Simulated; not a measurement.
# V4Hf2, PBEsol +U with spin-orbit coupling: a self-consistent calculation at fixed positions

Program: an electronic-structure code (development build), plane waves with its own PAW datasets. The cell is a known structure type with other elements put in, at an estimated volume. It was generated, and needn't be a real material.

## Input

Lengths are in Å, energies in eV and positions fractional. Keys for the starting density, mixing and convergence are left out.

```yaml
crystal:
  lattice:
    - [0.0, 3.71673, 3.71673]
    - [3.71673, 0.0, 3.71673]
    - [3.71673, 3.71673, 0.0]
  atoms:
    - { symbol: V, position: [0.625, 0.625, 0.625] }
    - { symbol: V, position: [0.125, 0.625, 0.625] }
    - { symbol: V, position: [0.625, 0.625, 0.125] }
    - { symbol: V, position: [0.625, 0.125, 0.625] }
    - { symbol: Hf, position: [0.0, 0.0, 0.0] }
    - { symbol: Hf, position: [0.25, 0.25, 0.25] }
kpoints:
  mp_grid: { grid: [4, 4, 4], shift: [0.0, 0.0, 0.0] }
magnetization:
  noncollinear: true
  spin_orbit: true
scf:
  occupations: { method: fermi_dirac }
hamiltonian:
  pseudopotentials: { kind: paw_fr }
  xc: pbesol
  hubbard:
    projectors: all-electron-ortho-atomic
    sites: [{ species: V, l: d, u_eff: 4.34 }]
basis:
  ecutwfc: 420
```

## Result

- Free energy: -42753.4112 eV per cell, -7125.5685 eV per atom (its zero depends on the PAW datasets)
- Energy extrapolated to zero smearing: -42753.2540 eV per cell
- Valence electrons: 104
- k-points at the start of the run: 8
- Spin: spinor wavefunctions, with every site's spin moment under 0.01 μB

Electrons near each atom are the smooth valence density's integral over a sphere (radii in Å: V 1.40, Hf 1.40). The spheres may overlap, only waves up to 11 Å⁻¹ are summed, and the values aren't ionic charges.

| Atom | Electrons |
|---|---|
| V 1 | 12.33 |
| V 2 | 12.33 |
| V 3 | 12.33 |
| V 4 | 12.33 |
| Hf 5 | 24.00 |
| Hf 6 | 24.00 |

Eigenvalues of the Hubbard occupation matrices (spin and orbital together):

- V 1 3d: 0.24 0.24 0.26 0.26 0.32 0.32 0.49 0.49 0.65 0.65
- V 2 3d: 0.24 0.24 0.26 0.26 0.32 0.32 0.49 0.49 0.65 0.65
- V 3 3d: 0.24 0.24 0.26 0.26 0.32 0.32 0.49 0.49 0.65 0.65
- V 4 3d: 0.24 0.24 0.26 0.26 0.32 0.32 0.49 0.49 0.65 0.65

Long-wave Fourier components of the smooth valence density, as its integral over the cell times exp(-iG·r), in electrons:

| h k l | d, Å | Re | Im |
|---|---|---|---|
| 0 0 1 | 4.292 | 6.44 | -6.44 |
| 0 1 0 | 4.292 | 6.44 | -6.44 |
| 1 0 0 | 4.292 | 6.44 | -6.44 |
| 1 1 1 | 4.292 | 6.44 | 6.44 |
| 0 1 -1 | 2.628 | 31.6 | 0.00 |
| 1 0 -1 | 2.628 | 31.6 | 0.00 |
| 1 1 2 | 2.628 | 31.6 | 0.00 |
| 1 2 1 | 2.628 | 31.6 | 0.00 |
| 1 -1 0 | 2.628 | 31.6 | 0.00 |
| 2 1 1 | 2.628 | 31.6 | 0.00 |
| 0 1 2 | 2.241 | 22.7 | 22.7 |
| 0 2 1 | 2.241 | 22.7 | 22.7 |
| 1 0 2 | 2.241 | 22.7 | 22.7 |
| 1 1 -1 | 2.241 | 22.7 | -22.7 |

A later search on this cell and these settings reached a lower state, so the state above isn't the ground state.
